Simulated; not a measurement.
# O8La4Fe4, PBE +U: a self-consistent calculation at fixed positions

Program: an electronic-structure code (development build), plane waves with its own PAW datasets. The cell is a known structure type with other elements put in, at an estimated volume. It was generated, and needn't be a real material.

## Input

Lengths are in Å, energies in eV and positions fractional. Keys for the starting density, mixing and convergence are left out.

```yaml
crystal:
  lattice:
    - [3.68886162, 0.0, 7.65455747]
    - [0.0, 3.68886162, 0.0]
    - [3.68886162, 0.0, -7.65455747]
  atoms:
    - { symbol: O, position: [0.375, 0.25, 0.375] }
    - { symbol: O, position: [0.875, 0.25, 0.875] }
    - { symbol: O, position: [0.125, 0.75, 0.125] }
    - { symbol: O, position: [0.625, 0.75, 0.625] }
    - { symbol: La, position: [0.4549, 0.25, 0.7951] }
    - { symbol: La, position: [0.9549, 0.25, 0.2951] }
    - { symbol: La, position: [0.0451, 0.75, 0.7049] }
    - { symbol: La, position: [0.5451, 0.75, 0.2049] }
    - { symbol: Fe, position: [0.1634, 0.25, 0.0866], spin: 4.0 }
    - { symbol: Fe, position: [0.6634, 0.25, 0.5866], spin: -4.0 }
    - { symbol: Fe, position: [0.3366, 0.75, 0.4134], spin: 4.0 }
    - { symbol: Fe, position: [0.8366, 0.75, 0.9134], spin: -4.0 }
    - { symbol: O, position: [0.2844, 0.25, 0.9656] }
    - { symbol: O, position: [0.7844, 0.25, 0.4656] }
    - { symbol: O, position: [0.2156, 0.75, 0.5344] }
    - { symbol: O, position: [0.7156, 0.75, 0.0344] }
kpoints:
  mp_grid: { grid: [3, 5, 3], shift: [0.5, 0.0, 0.5] }
magnetization:
  spin_polarized: true
scf:
  occupations: { method: fermi_dirac }
hamiltonian:
  pseudopotentials: { kind: paw }
  xc: pbe
  hubbard:
    projectors: all-electron-ortho-atomic
    sites: [{ species: Fe, l: d, u_eff: 3.7 }]
basis:
  ecutwfc: 420
```

## Result

- Free energy: -47460.7837 eV per cell, -2966.2990 eV per atom (its zero depends on the PAW datasets)
- Energy extrapolated to zero smearing: -47460.7120 eV per cell
- Valence electrons: 156
- k-points at the start of the run: 15
- Spin: collinear
- Total spin moment of the cell: about 0.0 μB

Electrons near each atom are the smooth valence density's integral over a sphere (radii in Å: O 0.95, La 1.40, Fe 1.40). The spheres may overlap, only waves up to 11 Å⁻¹ are summed, and the values aren't ionic charges. The spin moments are the program's own, from other spheres that don't overlap.

| Atom | Electrons | Spin moment, μB |
|---|---|---|
| O 1 | 5.84 | 0.07 |
| O 2 | 5.84 | -0.07 |
| O 3 | 5.84 | 0.07 |
| O 4 | 5.84 | -0.07 |
| La 5 | 8.31 | -0.01 |
| La 6 | 8.31 | 0.01 |
| La 7 | 8.31 | -0.01 |
| La 8 | 8.31 | 0.01 |
| Fe 9 | 16.72 | 3.00 |
| Fe 10 | 16.72 | -3.00 |
| Fe 11 | 16.72 | 3.00 |
| Fe 12 | 16.72 | -3.00 |
| O 13 | 5.71 | 0.06 |
| O 14 | 5.71 | -0.06 |
| O 15 | 5.71 | 0.06 |
| O 16 | 5.71 | -0.06 |

Long-wave Fourier components of the smooth valence density, as its integral over the cell times exp(-iG·r), in electrons:

| h k l | d, Å | Re | Im |
|---|---|---|---|
| 1 0 -1 | 7.655 | 46.8 | 0.00 |
| 2 0 -2 | 3.827 | 26.9 | 0.00 |
| 1 0 1 | 3.689 | -0.07 | 0.00 |
| 0 0 2 | 3.323 | 23.6 | 0.00 |
| 1 1 -1 | 3.323 | -23.6 | 0.00 |
| 1 -1 -1 | 3.323 | 23.6 | 0.00 |
| 2 0 0 | 3.323 | -23.7 | 0.00 |
| 1 0 -3 | 2.656 | 34.2 | 0.00 |
| 2 1 -2 | 2.656 | -34.0 | 0.00 |
| 2 -1 -2 | 2.656 | 34.0 | 0.00 |
| 3 0 -1 | 2.656 | -33.8 | 0.00 |
| 1 1 1 | 2.608 | -53.8 | 0.00 |
| 1 -1 1 | 2.608 | 53.8 | 0.00 |
| 3 0 -3 | 2.551 | 48.0 | 0.00 |

This state isn't known to be the ground state.
